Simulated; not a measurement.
# BrY, r2SCAN: a self-consistent calculation at fixed positions

Program: an electronic-structure code (development build), plane waves with its own PAW datasets. The system is an isolated atom, molecule or cluster in a periodic box.

## Input

Lengths are in Å, energies in eV and positions fractional. Keys for the starting density, mixing and convergence are left out.

```yaml
crystal:
  lattice:
    - [13.346527, 0.0, 0.0]
    - [0.0, 13.346527, 0.0]
    - [0.0, 0.0, 13.346527]
  atoms:
    - { symbol: Br, position: [0.5, 0.5, 0.379408739], spin: 2.0 }
    - { symbol: "Y", position: [0.5, 0.5, 0.620591261] }
kpoints:
  mp_grid: { grid: [1, 1, 1], shift: [0.0, 0.0, 0.0] }
magnetization:
  spin_polarized: true
scf:
  occupations: { method: fermi_dirac, width: 0.0655 }
hamiltonian:
  pseudopotentials: { kind: paw }
  xc: r2scan
basis:
  ecutwfc: 500
```

## Result

- Free energy: -6650.8570 eV per cell, -3325.4285 eV per atom (its zero depends on the PAW datasets)
- Energy extrapolated to zero smearing: -6650.8570 eV per cell
- Valence electrons: 18
- k-points at the start of the run: 1 (the crystal's symmetry wasn't imposed)
- Spin: collinear, with every site's spin moment under 0.01 μB

Electrons near each atom are the smooth valence density's integral over a sphere (radii in Å: Br 1.40, Y 1.40). The spheres may overlap, only waves up to 11 Å⁻¹ are summed, and the values aren't ionic charges.

| Atom | Electrons |
|---|---|
| Br 1 | 5.99 |
| Y 2 | 8.60 |

Long-wave Fourier components of the smooth valence density, as its integral over the cell times exp(-iG·r), in electrons:

| h k l | d, Å | Re | Im |
|---|---|---|---|
| 0 0 1 | 13.347 | -12.5 | 2.00 |
| 0 1 0 | 13.347 | -17.1 | 0.00 |
| 1 0 0 | 13.347 | -17.1 | 0.00 |
| 0 1 1 | 9.437 | 11.9 | -1.91 |
| 0 1 -1 | 9.437 | 11.9 | 1.91 |
| 1 0 1 | 9.437 | 11.9 | -1.91 |
| 1 0 -1 | 9.437 | 11.9 | 1.91 |
| 1 1 0 | 9.437 | 16.3 | 0.00 |
| 1 -1 0 | 9.437 | 16.3 | 0.00 |
| 1 1 1 | 7.706 | -11.4 | 1.83 |
| 1 1 -1 | 7.706 | -11.4 | -1.83 |
| 1 -1 1 | 7.706 | -11.4 | 1.83 |
| 1 -1 -1 | 7.706 | -11.4 | -1.83 |
| 0 0 2 | 6.673 | 0.92 | -2.68 |

This state isn't known to be the ground state.
